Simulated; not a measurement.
# Cr2N2, r2SCAN: a self-consistent calculation at fixed positions

Program: an electronic-structure code (development build), plane waves with its own PAW datasets. The cell is a known structure type with other elements put in, at an estimated volume. It was generated, and needn't be a real material.

## Input

Lengths are in Å, energies in eV and positions fractional. Keys for the starting density, mixing and convergence are left out.

```yaml
crystal:
  lattice:
    - [4.06754518, 2.03377259, 2.03377259]
    - [2.03377259, 4.06754518, 2.03377259]
    - [2.03377259, 2.03377259, 4.06754518]
  atoms:
    - { symbol: Cr, position: [0.0, 0.0, 0.0], spin: 3.0 }
    - { symbol: Cr, position: [0.5, 0.5, 0.5], spin: 3.0 }
    - { symbol: "N", position: [0.25, 0.25, 0.25] }
    - { symbol: "N", position: [0.75, 0.75, 0.75] }
kpoints:
  mp_grid: { grid: [7, 7, 7], shift: [0.0, 0.0, 0.0] }
magnetization:
  spin_polarized: true
scf:
  occupations: { method: fermi_dirac, width: 0.0333 }
hamiltonian:
  pseudopotentials: { kind: paw }
  xc: r2scan
basis:
  ecutwfc: 500
```

## Result

- Free energy: -7538.2864 eV per cell, -1884.5716 eV per atom (its zero depends on the PAW datasets)
- Energy extrapolated to zero smearing: -7538.2862 eV per cell
- Valence electrons: 38
- k-points at the start of the run: 172 (the crystal's symmetry wasn't imposed)
- Spin: collinear
- Total spin moment of the cell: about 0.0 μB

Electrons near each atom are the smooth valence density's integral over a sphere (radii in Å: Cr 1.40, N 1.02). The spheres may overlap, only waves up to 11 Å⁻¹ are summed, and the values aren't ionic charges. The spin moments are the program's own, from other spheres that don't overlap.

| Atom | Electrons | Spin moment, μB |
|---|---|---|
| Cr 1 | 14.29 | 2.30 |
| Cr 2 | 14.29 | -2.30 |
| N 3 | 5.17 | 0.00 |
| N 4 | 5.17 | 0.00 |

Long-wave Fourier components of the smooth valence density, as its integral over the cell times exp(-iG·r), in electrons:

| h k l | d, Å | Re | Im |
|---|---|---|---|
| 0 1 1 | 2.348 | 10.1 | 0.00 |
| 1 0 1 | 2.348 | 10.1 | 0.00 |
| 1 1 0 | 2.348 | 10.1 | 0.00 |
| 2 2 2 | 2.348 | 10.2 | 0.00 |
| 1 1 2 | 2.034 | 17.9 | 0.00 |
| 1 2 1 | 2.034 | 17.9 | 0.00 |
| 2 1 1 | 2.034 | 17.9 | 0.00 |
| 2 3 3 | 1.438 | 10.2 | 0.00 |
| 3 3 2 | 1.438 | 10.2 | 0.00 |
| 0 1 -1 | 1.438 | 10.1 | 0.00 |
| 1 0 -1 | 1.438 | 10.1 | 0.00 |
| 1 -1 0 | 1.438 | 10.1 | 0.00 |
| 3 2 3 | 1.438 | 10.2 | 0.00 |
| 1 3 2 | 1.226 | 4.99 | 0.00 |

This state isn't known to be the ground state.
